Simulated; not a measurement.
# K4O2, r2SCAN: a self-consistent calculation at fixed positions

Program: an electronic-structure code (development build), plane waves with its own PAW datasets. The cell is strained, with displaced atoms. It was generated, and needn't be a real material.

## Input

Lengths are in Å, energies in eV and positions fractional. Keys for the starting density, mixing and convergence are left out.

```yaml
crystal:
  lattice:
    - [-6.64901, 3.33363, 3.343311]
    - [3.322608, -0.003324, 3.342841]
    - [3.320535, 3.326942, -0.001251]
  atoms:
    - { symbol: K, position: [0.090942, 0.356586, 0.349176] }
    - { symbol: K, position: [0.609303, 0.843901, 0.851902] }
    - { symbol: K, position: [0.358162, 0.076895, 0.062212] }
    - { symbol: K, position: [0.863226, 0.587249, 0.5944] }
    - { symbol: O, position: [0.964877, 0.982033, 0.975467] }
    - { symbol: O, position: [0.525421, 0.475145, 0.573216] }
kpoints:
  mp_grid: { grid: [3, 5, 5], shift: [0.0, 0.0, 0.5] }
magnetization:
  spin_polarized: false
scf:
  occupations: { method: gaussian, width: 0.0575 }
  lower_state_search: "off"
hamiltonian:
  pseudopotentials: { kind: paw }
  xc: r2scan
basis:
  ecutwfc: 500
```

## Result

- Free energy: -7308.3108 eV per cell, -1218.0518 eV per atom (its zero depends on the PAW datasets)
- Energy extrapolated to zero smearing: -7308.3108 eV per cell
- Valence electrons: 48
- k-points at the start of the run: 38
- Spin: not polarised

Electrons near each atom are the smooth valence density's integral over a sphere (radii in Å: K 1.40, O 0.95). The spheres may overlap, only waves up to 11 Å⁻¹ are summed, and the values aren't ionic charges.

| Atom | Electrons |
|---|---|
| K 1 | 7.85 |
| K 2 | 7.91 |
| K 3 | 7.86 |
| K 4 | 7.90 |
| O 5 | 5.52 |
| O 6 | 5.53 |

Long-wave Fourier components of the smooth valence density, as the integral over the cell of the density times exp(-iG·r), in electrons:

| h k l | d, Å | Re | Im |
|---|---|---|---|
| 1 0 0 | 7.698 | 0.65 | 2.96 |
| 0 1 0 | 4.029 | -0.15 | 0.43 |
| 0 0 1 | 4.015 | 1.19 | 4.33 |
| 1 -1 -1 | 4.008 | -0.68 | -2.37 |
| 1 -1 0 | 3.850 | 8.43 | -0.97 |
| 2 0 0 | 3.849 | 11.7 | 1.08 |
| 1 0 -1 | 3.846 | 8.18 | 2.25 |
| 0 1 1 | 3.844 | 13.2 | 1.20 |
| 1 1 0 | 3.343 | -11.2 | -5.67 |
| 1 0 1 | 3.329 | -12.0 | -8.48 |
| 2 -1 -1 | 3.323 | -11.3 | 4.81 |
| 1 1 1 | 3.059 | -0.51 | 2.77 |
| 2 0 -1 | 3.058 | -0.48 | 1.62 |
| 2 -1 0 | 3.055 | -1.01 | 4.50 |

This state isn't known to be the ground state.
